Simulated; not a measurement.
# CsCoF4, HSE06: a self-consistent calculation at fixed positions

Program: an electronic-structure code (development build), plane waves with its own PAW datasets. The cell is a known structure type with other elements put in, at an estimated volume. It was generated, and needn't be a real material.

## Input

Lengths are in Å, energies in eV and positions fractional. Keys for the starting density, mixing and convergence are left out.

```yaml
crystal:
  lattice:
    - [3.80856437, 0.0, 0.0]
    - [0.0, 3.80856437, 0.0]
    - [0.0, 0.0, 6.69379336]
  atoms:
    - { symbol: Cs, position: [0.5, 0.5, 0.5], spin: 0.0 }
    - { symbol: Co, position: [0.0, 0.0, 0.0], spin: 3.0 }
    - { symbol: F, position: [0.5, 0.0, 0.0], spin: 0.0 }
    - { symbol: F, position: [0.0, 0.5, 0.0], spin: 0.0 }
    - { symbol: F, position: [0.0, 0.0, 0.2737], spin: 0.0 }
    - { symbol: F, position: [0.0, 0.0, 0.7263], spin: 0.0 }
kpoints:
  mp_grid: { grid: [5, 5, 3], shift: [0, 0, 0] }
magnetization:
  spin_polarized: true
scf:
  occupations: { method: fermi_dirac }
hamiltonian:
  pseudopotentials: { kind: paw }
  xc: hse06
basis:
  ecutwfc: 420
```

## Result

- Free energy: -14035.9572 eV per cell, -2339.3262 eV per atom (its zero depends on the PAW datasets)
- Energy extrapolated to zero smearing: -14035.9572 eV per cell
- Valence electrons: 54
- k-points at the start of the run: 12
- Spin: collinear
- Total spin moment of the cell: about 4.0 μB

Electrons near each atom are the smooth valence density's integral over a sphere (radii in Å: Cs 1.40, Co 1.39, F 0.96). The spheres may overlap, only waves up to 11 Å⁻¹ are summed, and the values aren't ionic charges. The spin moments are the program's own, from other spheres that don't overlap.

| Atom | Electrons | Spin moment, μB |
|---|---|---|
| Cs 1 | 6.71 | 0.00 |
| Co 2 | 17.41 | 3.19 |
| F 3 | 6.80 | 0.14 |
| F 4 | 6.80 | 0.14 |
| F 5 | 6.76 | 0.14 |
| F 6 | 6.76 | 0.14 |

Long-wave Fourier components of the smooth valence density, as its integral over the cell times exp(-iG·r), in electrons:

| h k l | d, Å | Re | Im |
|---|---|---|---|
| 0 0 1 | 6.694 | 20.1 | 0.00 |
| 0 1 0 | 3.809 | 21.2 | 0.00 |
| 1 0 0 | 3.809 | 21.2 | 0.00 |
| 0 0 2 | 3.347 | 16.9 | 0.00 |
| 0 1 1 | 3.310 | 14.5 | 0.00 |
| 0 1 -1 | 3.310 | 14.5 | 0.00 |
| 1 0 1 | 3.310 | 14.5 | 0.00 |
| 1 0 -1 | 3.310 | 14.5 | 0.00 |
| 1 1 0 | 2.693 | 13.8 | 0.00 |
| 1 -1 0 | 2.693 | 13.8 | 0.00 |
| 0 1 2 | 2.514 | -0.31 | 0.00 |
| 0 1 -2 | 2.514 | -0.31 | 0.00 |
| 1 0 2 | 2.514 | -0.31 | 0.00 |
| 1 0 -2 | 2.514 | -0.31 | 0.00 |

This state isn't known to be the ground state. A hybrid can settle in a wrong state on a partly filled d or f shell, so these values are doubtful.
